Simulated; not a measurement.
# Cr2F10Ca2, PBE: a self-consistent calculation at fixed positions

Program: an electronic-structure code (development build), plane waves with its own PAW datasets. The cell is a slab in vacuum. It was generated, and needn't be a real material.

## Input

Lengths are in Å, energies in eV and positions fractional. Keys for the starting density, mixing and convergence are left out.

```yaml
crystal:
  lattice:
    - [5.727758, 0.0, 0.0]
    - [1.818159, -5.339443, 0.0]
    - [0.0, 0.0, 16.632429]
  atoms:
    - { symbol: Cr, position: [0.215908, 0.175636, 0.235201] }
    - { symbol: Cr, position: [0.044395, 0.004216, 0.033895] }
    - { symbol: F, position: [0.064774, 0.992152, 0.281997] }
    - { symbol: F, position: [0.609334, 0.531047, 0.404518] }
    - { symbol: F, position: [0.382591, 0.378923, 0.184168] }
    - { symbol: F, position: [0.826511, 0.875619, 0.075865] }
    - { symbol: Ca, position: [0.587891, 0.636299, 0.13721] }
    - { symbol: Ca, position: [0.851055, 0.722245, 0.339471] }
    - { symbol: F, position: [0.511532, 0.93804, 0.263276] }
    - { symbol: F, position: [0.283498, 0.722511, 0.016419] }
    - { symbol: F, position: [0.927432, 0.469805, 0.224267] }
    - { symbol: F, position: [0.790279, 0.319007, 0.043699] }
    - { symbol: F, position: [0.176814, 0.031414, 0.131744] }
    - { symbol: F, position: [0.227161, 0.360563, 0.341084] }
kpoints:
  mp_grid: { grid: [4, 4, 1], shift: [0.5, 0.0, 0.0] }
magnetization:
  spin_polarized: false
scf:
  occupations: { method: fermi_dirac }
  lower_state_search: "off"
hamiltonian:
  pseudopotentials: { kind: paw }
  xc: pbe
basis:
  ecutwfc: 420
```

## Result

- Free energy: -18481.4724 eV per cell, -1320.1052 eV per atom (its zero depends on the PAW datasets)
- Energy extrapolated to zero smearing: -18481.1658 eV per cell
- Valence electrons: 118
- k-points at the start of the run: 8
- Spin: not polarised

Electrons near each atom are the smooth valence density's integral over a sphere (radii in Å: Cr 1.40, F 0.96, Ca 1.40). The spheres may overlap, only waves up to 11 Å⁻¹ are summed, and the values aren't ionic charges.

| Atom | Electrons |
|---|---|
| Cr 1 | 14.60 |
| Cr 2 | 14.60 |
| F 3 | 6.75 |
| F 4 | 6.62 |
| F 5 | 6.71 |
| F 6 | 6.74 |
| Ca 7 | 8.33 |
| Ca 8 | 8.37 |
| F 9 | 6.74 |
| F 10 | 6.73 |
| F 11 | 6.73 |
| F 12 | 6.70 |
| F 13 | 6.77 |
| F 14 | 6.63 |

Long-wave Fourier components of the smooth valence density, as its integral over the cell times exp(-iG·r), in electrons:

| h k l | d, Å | Re | Im |
|---|---|---|---|
| 0 0 1 | 16.632 | 32.5 | -79.8 |
| 0 0 2 | 8.316 | -14.6 | -16.5 |
| 0 0 3 | 5.544 | 18.1 | -5.95 |
| 1 0 0 | 5.422 | 14.1 | -10.5 |
| 0 1 0 | 5.339 | 8.07 | -0.39 |
| 1 0 1 | 5.155 | 0.96 | -10.8 |
| 1 0 -1 | 5.155 | 22.3 | 1.52 |
| 0 1 1 | 5.084 | 11.3 | -1.28 |
| 0 1 -1 | 5.084 | 22.5 | 4.99 |
| 1 1 0 | 4.621 | 1.84 | -22.2 |
| 1 0 2 | 4.542 | 1.17 | 12.1 |
| 1 0 -2 | 4.542 | 7.73 | 15.9 |
| 0 1 2 | 4.493 | -1.20 | 2.15 |
| 0 1 -2 | 4.493 | 5.02 | 24.7 |

This state isn't known to be the ground state.
